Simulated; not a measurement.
# Mn4O8H4, PBE +U: a self-consistent calculation at fixed positions

Program: an electronic-structure code (development build), plane waves with its own PAW datasets. The cell is a slab in vacuum. It was generated, and needn't be a real material.

## Input

Lengths are in Å, energies in eV and positions fractional. Keys for the starting density, mixing and convergence are left out.

```yaml
crystal:
  lattice:
    - [5.141334, 0.0, 0.0]
    - [-2.15948, -4.840736, 0.0]
    - [0.0, 0.0, 21.72292954]
  atoms:
    - { symbol: Mn, position: [0.772464, 0.75587, 0.40012951], spin: 4.5 }
    - { symbol: Mn, position: [0.256253, 0.756737, 0.52037013], spin: 4.5 }
    - { symbol: Mn, position: [0.239114, 0.254276, 0.39446952], spin: 4.5 }
    - { symbol: Mn, position: [0.788645, 0.268905, 0.51485747], spin: 4.5 }
    - { symbol: O, position: [0.887518, 0.127358, 0.42794003] }
    - { symbol: O, position: [0.164791, 0.400835, 0.54661999] }
    - { symbol: O, position: [0.167061, 0.908701, 0.60870839] }
    - { symbol: O, position: [0.897126, 0.632866, 0.48703696] }
    - { symbol: O, position: [0.383545, 0.634898, 0.42659245] }
    - { symbol: O, position: [0.660595, 0.889908, 0.54865842] }
    - { symbol: O, position: [0.665019, 0.397503, 0.60807581] }
    - { symbol: O, position: [0.392142, 0.138901, 0.48906457] }
    - { symbol: H, position: [0.281515, 0.728097, 0.40295867] }
    - { symbol: H, position: [0.743988, 0.788521, 0.5249131] }
    - { symbol: H, position: [0.710974, 0.268649, 0.39129161] }
    - { symbol: H, position: [0.306813, 0.240402, 0.51074399] }
kpoints:
  mp_grid: { grid: [4, 4, 1], shift: [0.0, 0.0, 0.0] }
magnetization:
  spin_polarized: true
scf:
  occupations: { method: fermi_dirac, width: 0.052 }
hamiltonian:
  pseudopotentials: { kind: paw }
  xc: pbe
  hubbard:
    projectors: all-electron-ortho-atomic
    sites: [{ species: Mn, l: d, u_eff: 4.5 }]
efield:
  axis: 3
  dipole_correction: true
  amplitude: 0.199
basis:
  ecutwfc: 420
```

## Result

- Free energy: -20179.9017 eV per cell, -1261.2439 eV per atom (its zero depends on the PAW datasets)
- Energy extrapolated to zero smearing: -20179.8899 eV per cell
- Valence electrons: 112
- k-points at the start of the run: 10
- Spin: collinear
- Total spin moment of the cell: about 4.0 μB

Electrons near each atom are the smooth valence density's integral over a sphere (radii in Å: Mn 1.40, O 0.95, H 0.66). The spheres may overlap, only waves up to 11 Å⁻¹ are summed, and the values aren't ionic charges. The spin moments are the program's own, from other spheres that don't overlap.

| Atom | Electrons | Spin moment, μB |
|---|---|---|
| Mn 1 | 14.43 | 3.78 |
| Mn 2 | 15.17 | 3.14 |
| Mn 3 | 14.53 | -3.61 |
| Mn 4 | 15.03 | 3.20 |
| O 5 | 5.76 | -0.02 |
| O 6 | 5.67 | -0.16 |
| O 7 | 5.14 | -1.40 |
| O 8 | 5.78 | -0.04 |
| O 9 | 5.91 | 0.01 |
| O 10 | 5.85 | -0.05 |
| O 11 | 5.11 | -1.53 |
| O 12 | 5.95 | -0.03 |
| H 13 | 0.99 | 0.00 |
| H 14 | 1.10 | 0.00 |
| H 15 | 0.50 | -0.01 |
| H 16 | 1.15 | 0.00 |

Long-wave Fourier components of the smooth valence density, as its integral over the cell times exp(-iG·r), in electrons:

| h k l | d, Å | Re | Im |
|---|---|---|---|
| 0 0 1 | 21.723 | -100 | -10.6 |
| 0 0 2 | 10.861 | 69.3 | 15.7 |
| 0 0 3 | 7.241 | -32.5 | -12.6 |
| 0 0 4 | 5.431 | 3.18 | 2.29 |
| 0 1 0 | 4.841 | -0.77 | -0.06 |
| 0 1 1 | 4.725 | -0.07 | -0.04 |
| 0 1 -1 | 4.725 | 1.69 | -0.41 |
| 1 0 0 | 4.695 | 4.51 | -0.63 |
| 1 0 1 | 4.589 | -3.92 | -0.92 |
| 1 0 -1 | 4.589 | -4.24 | 1.61 |
| 0 1 2 | 4.421 | 0.26 | 0.57 |
| 0 1 -2 | 4.421 | -2.06 | 1.00 |
| 1 -1 0 | 4.378 | 0.05 | 1.43 |
| 0 0 5 | 4.345 | 10.2 | 11.5 |

This state isn't known to be the ground state.
